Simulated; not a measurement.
# Nb4N5FK, r2SCAN: a self-consistent calculation at fixed positions

Program: an electronic-structure code (development build), plane waves with its own PAW datasets. The cell is a known structure type with other elements put in, at an estimated volume. It was generated, and needn't be a real material.

## Input

Lengths are in Å, energies in eV and positions fractional. Keys for the starting density, mixing and convergence are left out.

```yaml
crystal:
  lattice:
    - [4.250931, 0.0, 0.0]
    - [0.0, 4.250931, 0.0]
    - [0.0, 0.0, 8.57041]
  atoms:
    - { symbol: Nb, position: [0.5, 0.0, 0.0] }
    - { symbol: Nb, position: [0.0, 0.5, 0.0] }
    - { symbol: "N", position: [0.0, 0.0, 0.0] }
    - { symbol: Nb, position: [0.5, 0.5, 0.2396] }
    - { symbol: Nb, position: [0.5, 0.5, 0.7604] }
    - { symbol: F, position: [0.5, 0.5, 0.5] }
    - { symbol: "N", position: [0.0, 0.5, 0.252] }
    - { symbol: "N", position: [0.5, 0.0, 0.252] }
    - { symbol: "N", position: [0.0, 0.5, 0.748] }
    - { symbol: "N", position: [0.5, 0.0, 0.748] }
    - { symbol: K, position: [0.0, 0.0, 0.5] }
kpoints:
  mp_grid: { grid: [4, 4, 2], shift: [0.0, 0.0, 0.5] }
magnetization:
  spin_polarized: false
scf:
  occupations: { method: gaussian, width: 0.0754 }
  lower_state_search: "off"
hamiltonian:
  pseudopotentials: { kind: paw }
  xc: r2scan
basis:
  ecutwfc: 500
```

## Result

- Free energy: -22537.1182 eV per cell, -2048.8289 eV per atom (its zero depends on the PAW datasets)
- Energy extrapolated to zero smearing: -22537.1030 eV per cell
- Valence electrons: 93
- k-points at the start of the run: 6
- Spin: not polarised

Electrons near each atom are the smooth valence density's integral over a sphere (radii in Å: Nb 1.40, N 1.02, F 0.96, K 1.40). The spheres may overlap, only waves up to 11 Å⁻¹ are summed, and the values aren't ionic charges.

| Atom | Electrons |
|---|---|
| Nb 1 | 11.66 |
| Nb 2 | 11.66 |
| N 3 | 4.99 |
| Nb 4 | 11.47 |
| Nb 5 | 11.47 |
| F 6 | 6.74 |
| N 7 | 4.82 |
| N 8 | 4.82 |
| N 9 | 4.82 |
| N 10 | 4.82 |
| K 11 | 7.85 |

Long-wave Fourier components of the smooth valence density, as its integral over the cell times exp(-iG·r), in electrons:

| h k l | d, Å | Re | Im |
|---|---|---|---|
| 0 0 1 | 8.570 | 14.7 | 0.00 |
| 0 0 2 | 4.285 | 0.44 | 0.00 |
| 0 1 0 | 4.251 | -13.5 | 0.00 |
| 1 0 0 | 4.251 | -13.5 | 0.00 |
| 0 1 1 | 3.808 | 2.73 | 0.00 |
| 0 1 -1 | 3.808 | 2.73 | 0.00 |
| 1 0 1 | 3.808 | 2.73 | 0.00 |
| 1 0 -1 | 3.808 | 2.73 | 0.00 |
| 0 1 2 | 3.018 | 16.2 | 0.00 |
| 0 1 -2 | 3.018 | 16.2 | 0.00 |
| 1 0 2 | 3.018 | 16.2 | 0.00 |
| 1 0 -2 | 3.018 | 16.2 | 0.00 |
| 1 1 0 | 3.006 | 0.20 | 0.00 |
| 1 -1 0 | 3.006 | 0.20 | 0.00 |

This state isn't known to be the ground state.
